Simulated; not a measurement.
# Mg3Pd3Li3Sn3, a composed functional: a self-consistent calculation at fixed positions

Program: an electronic-structure code (development build), plane waves with its own PAW datasets. The cell is a slab in vacuum. It was generated, and needn't be a real material.

## Input

Lengths are in Å, energies in eV and positions fractional. Keys for the starting density, mixing and convergence are left out.

```yaml
crystal:
  lattice:
    - [4.618317, 0.0, 0.0]
    - [-0.045019, -6.439629, 0.0]
    - [0.0, 0.0, 21.59744265]
  atoms:
    - { symbol: Mg, position: [0.241772, 0.758625, 0.39398022] }
    - { symbol: Mg, position: [0.757723, 0.269508, 0.49588064] }
    - { symbol: Mg, position: [0.27404, 0.769452, 0.60052643] }
    - { symbol: Pd, position: [0.753916, 0.513715, 0.3962455] }
    - { symbol: Pd, position: [0.277547, 0.022349, 0.49700808] }
    - { symbol: Pd, position: [0.752368, 0.528795, 0.60643489] }
    - { symbol: Li, position: [0.737206, 0.013946, 0.39356512] }
    - { symbol: Li, position: [0.271375, 0.503092, 0.50002557] }
    - { symbol: Li, position: [0.779062, 0.00169, 0.60315482] }
    - { symbol: Sn, position: [0.268828, 0.258606, 0.39620997] }
    - { symbol: Sn, position: [0.739166, 0.771895, 0.49337357] }
    - { symbol: Sn, position: [0.283704, 0.273939, 0.60141816] }
kpoints:
  mp_grid: { grid: [4, 3, 1], shift: [0.5, 0.0, 0.0] }
magnetization:
  spin_polarized: false
scf:
  occupations: { method: gaussian, width: 0.0486 }
  lower_state_search: "off"
hamiltonian:
  pseudopotentials: { kind: paw }
  xc: { exchange: r2scan, correlation: pbe }
efield:
  axis: 3
  dipole_correction: true
basis:
  ecutwfc: 500
```

## Result

- Free energy: -45467.3598 eV per cell, -3788.9467 eV per atom (its zero depends on the PAW datasets)
- Energy extrapolated to zero smearing: -45467.3544 eV per cell
- Valence electrons: 135
- k-points at the start of the run: 6
- Spin: not polarised

Electrons near each atom are the smooth valence density's integral over a sphere (radii in Å: Mg 1.40, Pd 1.40, Li 1.40, Sn 1.40). The spheres may overlap, only waves up to 11 Å⁻¹ are summed, and the values aren't ionic charges.

| Atom | Electrons |
|---|---|
| Mg 1 | 8.87 |
| Mg 2 | 9.00 |
| Mg 3 | 8.89 |
| Pd 4 | 17.31 |
| Pd 5 | 17.46 |
| Pd 6 | 17.23 |
| Li 7 | 2.75 |
| Li 8 | 2.89 |
| Li 9 | 2.66 |
| Sn 10 | 12.29 |
| Sn 11 | 12.36 |
| Sn 12 | 12.25 |

Long-wave Fourier components of the smooth valence density, as its integral over the cell times exp(-iG·r), in electrons:

| h k l | d, Å | Re | Im |
|---|---|---|---|
| 0 0 1 | 21.597 | -115 | -1.41 |
| 0 0 2 | 10.799 | 65.6 | 2.44 |
| 0 0 3 | 7.199 | -9.99 | -2.96 |
| 0 1 0 | 6.440 | -14.0 | -1.53 |
| 0 1 1 | 6.171 | 7.16 | 0.24 |
| 0 1 -1 | 6.171 | 8.81 | 1.83 |
| 0 1 2 | 5.531 | 8.20 | 1.13 |
| 0 1 -2 | 5.531 | 5.74 | -1.11 |
| 0 0 4 | 5.399 | -27.8 | 3.16 |
| 0 1 3 | 4.800 | -24.5 | -1.62 |
| 0 1 -3 | 4.800 | -22.4 | 0.11 |
| 1 0 0 | 4.618 | -6.77 | -1.33 |
| 1 0 1 | 4.516 | 5.78 | -0.34 |
| 1 0 -1 | 4.516 | 6.28 | 2.12 |

This state isn't known to be the ground state.
